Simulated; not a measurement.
# In4S4, a composed functional: a self-consistent calculation at fixed positions

Program: an electronic-structure code (development build), plane waves with its own PAW datasets. The cell is a known structure type with other elements put in, then strained and with its atoms displaced. It was generated, and needn't be a real material.

## Input

Lengths are in Å, energies in eV and positions fractional. Keys for the starting density, mixing and convergence are left out.

```yaml
crystal:
  lattice:
    - [-3.85001, 3.841122, 3.288836]
    - [3.857882, -3.790666, 3.240048]
    - [3.799864, 3.74052, -3.231028]
  atoms:
    - { symbol: In, position: [0.244193, 0.271991, 0.999517] }
    - { symbol: In, position: [0.739628, 0.777779, 0.999928] }
    - { symbol: In, position: [0.766973, 0.26849, 0.486652] }
    - { symbol: In, position: [0.248654, 0.766084, 0.50903] }
    - { symbol: S, position: [0.671463, 0.162436, 0.879673] }
    - { symbol: S, position: [0.170431, 0.310287, 0.488868] }
    - { symbol: S, position: [0.320269, 0.816265, 0.146177] }
    - { symbol: S, position: [0.808662, 0.686893, 0.484001] }
kpoints:
  mp_grid: { grid: [4, 4, 4], shift: [0.0, 0.0, 0.5] }
magnetization:
  spin_polarized: false
scf:
  occupations: { method: fermi_dirac }
  lower_state_search: "off"
hamiltonian:
  pseudopotentials: { kind: paw }
  xc: { exchange: slater, correlation: none }
basis:
  ecutwfc: 420
```

## Result

- Free energy: -24664.2754 eV per cell, -3083.0344 eV per atom (its zero depends on the PAW datasets)
- Energy extrapolated to zero smearing: -24664.2632 eV per cell
- Valence electrons: 76
- k-points at the start of the run: 32
- Spin: not polarised

Electrons near each atom are the smooth valence density's integral over a sphere (radii in Å: In 1.40, S 1.32). The spheres may overlap, only waves up to 11 Å⁻¹ are summed, and the values aren't ionic charges.

| Atom | Electrons |
|---|---|
| In 1 | 11.29 |
| In 2 | 11.31 |
| In 3 | 11.45 |
| In 4 | 11.50 |
| S 5 | 5.15 |
| S 6 | 5.18 |
| S 7 | 5.17 |
| S 8 | 5.16 |

Long-wave Fourier components of the smooth valence density, as its integral over the cell times exp(-iG·r), in electrons:

| h k l | d, Å | Re | Im |
|---|---|---|---|
| 1 -1 0 | 5.423 | -3.25 | 3.81 |
| 0 0 1 | 5.352 | -2.83 | -1.52 |
| 1 0 0 | 4.985 | 0.60 | 0.09 |
| 0 1 0 | 4.974 | 0.98 | 0.23 |
| 1 0 -1 | 4.962 | -3.58 | 0.58 |
| 0 1 -1 | 4.910 | 2.07 | -0.97 |
| 1 -1 -1 | 3.829 | 25.9 | 4.36 |
| 1 -1 1 | 3.790 | 25.6 | 4.87 |
| 1 1 -1 | 3.264 | -19.8 | 5.39 |
| 2 -1 -1 | 3.046 | -5.15 | -0.51 |
| 2 -1 0 | 3.042 | 5.09 | 0.39 |
| 1 -2 0 | 3.034 | -7.45 | 0.23 |
| 0 1 1 | 3.026 | 6.54 | 0.19 |
| 1 0 1 | 3.019 | -7.23 | -0.04 |

This state isn't known to be the ground state.
